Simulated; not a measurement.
# Se4Sb2K2, r2SCAN: a self-consistent calculation at fixed positions

Program: an electronic-structure code (development build), plane waves with its own PAW datasets. The cell is a known structure type with other elements put in, at an estimated volume. It was generated, and needn't be a real material.

## Input

Lengths are in Å, energies in eV and positions fractional. Keys for the starting density, mixing and convergence are left out.

```yaml
crystal:
  lattice:
    - [4.292061, 0.0, 0.0]
    - [0.0, 4.62064, 0.0]
    - [0.0, 0.0, 12.321707]
  atoms:
    - { symbol: Se, position: [0.0, 0.5, 0.272] }
    - { symbol: Se, position: [0.5, 0.5, 0.772] }
    - { symbol: Se, position: [0.0, 0.5, 0.728] }
    - { symbol: Se, position: [0.5, 0.5, 0.228] }
    - { symbol: Sb, position: [0.0, 0.0, 0.0] }
    - { symbol: Sb, position: [0.5, 0.0, 0.5] }
    - { symbol: K, position: [0.5, 0.5, 0.0] }
    - { symbol: K, position: [0.0, 0.5, 0.5] }
kpoints:
  mp_grid: { grid: [4, 4, 2], shift: [0.5, 0.5, 0.5] }
magnetization:
  spin_polarized: false
scf:
  occupations: { method: fermi_dirac }
  lower_state_search: "off"
hamiltonian:
  pseudopotentials: { kind: paw }
  xc: r2scan
basis:
  ecutwfc: 500
```

## Result

- Free energy: -37989.1423 eV per cell, -4748.6428 eV per atom (its zero depends on the PAW datasets)
- Energy extrapolated to zero smearing: -37988.9608 eV per cell
- Valence electrons: 112
- k-points at the start of the run: 4
- Spin: not polarised

Electrons near each atom are the smooth valence density's integral over a sphere (radii in Å: Se 1.40, Sb 1.40, K 1.40). The spheres may overlap, only waves up to 11 Å⁻¹ are summed, and the values aren't ionic charges.

| Atom | Electrons |
|---|---|
| Se 1 | 15.31 |
| Se 2 | 15.31 |
| Se 3 | 15.31 |
| Se 4 | 15.31 |
| Sb 5 | 12.95 |
| Sb 6 | 12.95 |
| K 7 | 8.01 |
| K 8 | 8.01 |

Long-wave Fourier components of the smooth valence density, as the integral over the cell of the density times exp(-iG·r), in electrons:

| h k l | d, Å | Re | Im |
|---|---|---|---|
| 0 0 2 | 6.161 | -14.4 | 0.00 |
| 0 1 0 | 4.621 | -43.5 | 0.00 |
| 1 0 1 | 4.053 | 2.09 | 0.00 |
| 1 0 -1 | 4.053 | 2.09 | 0.00 |
| 0 1 2 | 3.696 | 55.4 | 0.00 |
| 0 1 -2 | 3.696 | 55.4 | 0.00 |
| 0 0 4 | 3.080 | 65.7 | 0.00 |
| 1 1 1 | 3.047 | 34.1 | 0.00 |
| 1 1 -1 | 3.047 | 34.1 | 0.00 |
| 1 -1 1 | 3.047 | 34.1 | 0.00 |
| 1 -1 -1 | 3.047 | 34.1 | 0.00 |
| 1 0 3 | 2.967 | 25.1 | 0.00 |
| 1 0 -3 | 2.967 | 25.1 | 0.00 |
| 0 1 4 | 2.563 | -25.9 | 0.00 |

This state isn't known to be the ground state.
